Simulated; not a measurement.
# Ir4As12, r2SCAN: a self-consistent calculation at fixed positions

Program: an electronic-structure code (development build), plane waves with its own PAW datasets. The cell is a slab in vacuum. It was generated, and needn't be a real material.

## Input

Lengths are in Å, energies in eV and positions fractional. Keys for the starting density, mixing and convergence are left out.

```yaml
crystal:
  lattice:
    - [7.265568, 0.0, 0.0]
    - [2.30126, -6.987622, 0.0]
    - [0.0, 0.0, 15.893564]
  atoms:
    - { symbol: Ir, position: [0.959594, 0.549371, 0.031433] }
    - { symbol: Ir, position: [0.703641, 0.306173, 0.223703] }
    - { symbol: Ir, position: [0.20323, 0.792344, 0.229372] }
    - { symbol: Ir, position: [0.449903, 0.047433, 0.031678] }
    - { symbol: As, position: [0.164191, 0.963758, 0.355033] }
    - { symbol: As, position: [0.865395, 0.26732, 0.366663] }
    - { symbol: As, position: [0.227636, 0.62097, 0.086171] }
    - { symbol: As, position: [0.545568, 0.313417, 0.080494] }
    - { symbol: As, position: [0.691896, 0.807241, 0.334591] }
    - { symbol: As, position: [0.866861, 0.937664, 0.208695] }
    - { symbol: As, position: [0.734273, 0.77431, 0.105452] }
    - { symbol: As, position: [0.562475, 0.649836, 0.221301] }
    - { symbol: As, position: [0.98072, 0.357047, 0.166208] }
    - { symbol: As, position: [0.151543, 0.50274, 0.280978] }
    - { symbol: As, position: [0.416021, 0.22364, 0.286448] }
    - { symbol: As, position: [0.281042, 0.062195, 0.160808] }
kpoints:
  mp_grid: { grid: [3, 3, 1], shift: [0.5, 0.5, 0.0] }
magnetization:
  spin_polarized: false
scf:
  occupations: { method: fermi_dirac }
  lower_state_search: "off"
hamiltonian:
  pseudopotentials: { kind: paw }
  xc: r2scan
basis:
  ecutwfc: 500
```

## Result

- Free energy: -106163.5501 eV per cell, -6635.2219 eV per atom (its zero depends on the PAW datasets)
- Energy extrapolated to zero smearing: -106163.3724 eV per cell
- Valence electrons: 248
- k-points at the start of the run: 5
- Spin: not polarised

Electrons near each atom are the smooth valence density's integral over a sphere (radii in Å: Ir 1.40, As 1.40). The spheres may overlap, only waves up to 11 Å⁻¹ are summed, and the values aren't ionic charges.

| Atom | Electrons |
|---|---|
| Ir 1 | 16.03 |
| Ir 2 | 16.21 |
| Ir 3 | 16.37 |
| Ir 4 | 15.86 |
| As 5 | 13.98 |
| As 6 | 13.80 |
| As 7 | 14.07 |
| As 8 | 14.01 |
| As 9 | 13.75 |
| As 10 | 14.22 |
| As 11 | 14.34 |
| As 12 | 14.28 |
| As 13 | 14.21 |
| As 14 | 14.12 |
| As 15 | 14.03 |
| As 16 | 14.19 |

Long-wave Fourier components of the smooth valence density, as its integral over the cell times exp(-iG·r), in electrons:

| h k l | d, Å | Re | Im |
|---|---|---|---|
| 0 0 1 | 15.894 | 63.6 | -181 |
| 0 0 2 | 7.947 | -59.1 | -44.4 |
| 0 1 0 | 6.988 | -0.38 | 0.25 |
| 1 0 0 | 6.901 | 2.51 | -0.08 |
| 0 1 1 | 6.397 | -14.7 | 3.89 |
| 0 1 -1 | 6.397 | -15.1 | 8.64 |
| 1 0 1 | 6.330 | -12.2 | -7.11 |
| 1 0 -1 | 6.330 | -11.7 | 1.12 |
| 1 1 0 | 5.923 | -14.8 | 0.86 |
| 1 1 1 | 5.550 | -30.7 | 11.7 |
| 1 1 -1 | 5.550 | -24.0 | 21.4 |
| 0 0 3 | 5.298 | 15.2 | -1.66 |
| 0 1 2 | 5.247 | 2.13 | 14.6 |
| 0 1 -2 | 5.247 | -12.3 | -15.4 |

This state isn't known to be the ground state.
